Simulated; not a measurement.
# Sc4Cu4H10Pd10, PBE: a self-consistent calculation at fixed positions

Program: an electronic-structure code (development build), plane waves with its own PAW datasets. The cell is a stack of two films. It was generated, and needn't be a real material.

## Input

Lengths are in Å, energies in eV and positions fractional. Keys for the starting density, mixing and convergence are left out.

```yaml
crystal:
  lattice:
    - [3.033958, 0.008626, 0.028456]
    - [0.008626, 2.960333, 0.010005]
    - [0.308298, 0.108401, 32.935104]
  atoms:
    - { symbol: Sc, position: [0.160585, 0.669866, 0.083384] }
    - { symbol: Sc, position: [0.157413, 0.69775, 0.191885] }
    - { symbol: Sc, position: [0.134959, 0.725998, 0.298921] }
    - { symbol: Sc, position: [0.161353, 0.711544, 0.416745] }
    - { symbol: Cu, position: [0.685148, 0.192574, 0.026377] }
    - { symbol: Cu, position: [0.688139, 0.178103, 0.141693] }
    - { symbol: Cu, position: [0.638184, 0.192122, 0.247512] }
    - { symbol: Cu, position: [0.692514, 0.224725, 0.35539] }
    - { symbol: H, position: [0.149991, 0.788151, 0.483034] }
    - { symbol: H, position: [0.605555, 0.310338, 0.53326] }
    - { symbol: H, position: [0.091982, 0.830771, 0.593709] }
    - { symbol: H, position: [0.59203, 0.303576, 0.642341] }
    - { symbol: H, position: [0.117487, 0.804985, 0.701315] }
    - { symbol: H, position: [0.644771, 0.323305, 0.7543] }
    - { symbol: H, position: [0.111246, 0.808796, 0.806756] }
    - { symbol: H, position: [0.664981, 0.300487, 0.861785] }
    - { symbol: H, position: [0.141788, 0.796259, 0.914429] }
    - { symbol: H, position: [0.594423, 0.292537, 0.970551] }
    - { symbol: Pd, position: [0.619135, 0.300354, 0.486119] }
    - { symbol: Pd, position: [0.162483, 0.761863, 0.53875] }
    - { symbol: Pd, position: [0.631993, 0.284091, 0.589369] }
    - { symbol: Pd, position: [0.110968, 0.834298, 0.645104] }
    - { symbol: Pd, position: [0.648375, 0.321556, 0.700672] }
    - { symbol: Pd, position: [0.105261, 0.793816, 0.748982] }
    - { symbol: Pd, position: [0.626487, 0.260975, 0.811405] }
    - { symbol: Pd, position: [0.116598, 0.783075, 0.858784] }
    - { symbol: Pd, position: [0.647314, 0.276637, 0.917351] }
    - { symbol: Pd, position: [0.129294, 0.791154, 0.969319] }
kpoints:
  mp_grid: { grid: [6, 6, 1], shift: [0.5, 0.5, 0.0] }
magnetization:
  spin_polarized: false
scf:
  occupations: { method: fermi_dirac }
  lower_state_search: "off"
hamiltonian:
  pseudopotentials: { kind: paw }
  xc: pbe
basis:
  ecutwfc: 420
```

## Result

- Free energy: -104931.0507 eV per cell, -3747.5375 eV per atom (its zero depends on the PAW datasets)
- Energy extrapolated to zero smearing: -104930.8771 eV per cell
- Valence electrons: 310
- k-points at the start of the run: 18
- Spin: not polarised

Electrons near each atom are the smooth valence density's integral over a sphere (radii in Å: Sc 1.40, Cu 1.40, H 0.66, Pd 1.40). The spheres may overlap, only waves up to 11 Å⁻¹ are summed, and the values aren't ionic charges.

| Atom | Electrons |
|---|---|
| Sc 1 | 9.54 |
| Sc 2 | 9.71 |
| Sc 3 | 9.70 |
| Sc 4 | 9.52 |
| Cu 5 | 18.55 |
| Cu 6 | 18.68 |
| Cu 7 | 18.68 |
| Cu 8 | 18.52 |
| H 9 | 0.63 |
| H 10 | 0.77 |
| H 11 | 0.69 |
| H 12 | 0.66 |
| H 13 | 0.74 |
| H 14 | 0.66 |
| H 15 | 0.67 |
| H 16 | 0.70 |
| H 17 | 0.65 |
| H 18 | 0.65 |
| Pd 19 | 17.59 |
| Pd 20 | 17.70 |
| Pd 21 | 17.66 |
| Pd 22 | 17.60 |
| Pd 23 | 17.67 |
| Pd 24 | 17.71 |
| Pd 25 | 17.67 |
| Pd 26 | 17.70 |
| Pd 27 | 17.59 |
| Pd 28 | 17.46 |

Long-wave Fourier components of the smooth valence density, as its integral over the cell times exp(-iG·r), in electrons:

| h k l | d, Å | Re | Im |
|---|---|---|---|
| 0 0 1 | 32.930 | 3.22 | 26.8 |
| 0 0 2 | 16.465 | -1.51 | -4.81 |
| 0 0 3 | 10.977 | -0.02 | 16.9 |
| 0 0 4 | 8.233 | 6.20 | -4.21 |
| 0 0 5 | 6.586 | -2.26 | 11.8 |
| 0 0 6 | 5.488 | 14.1 | -7.97 |
| 0 0 7 | 4.704 | 3.80 | 8.15 |
| 0 0 8 | 4.116 | 20.5 | 3.88 |
| 0 0 9 | 3.659 | -14.1 | -30.2 |
| 0 0 10 | 3.293 | -27.3 | -12.9 |
| 1 0 0 | 3.034 | -9.16 | 33.7 |
| 1 0 1 | 3.026 | 21.3 | 20.9 |
| 1 0 -1 | 3.016 | -14.1 | -5.45 |
| 0 0 11 | 2.994 | -1.51 | 2.51 |

This state isn't known to be the ground state.
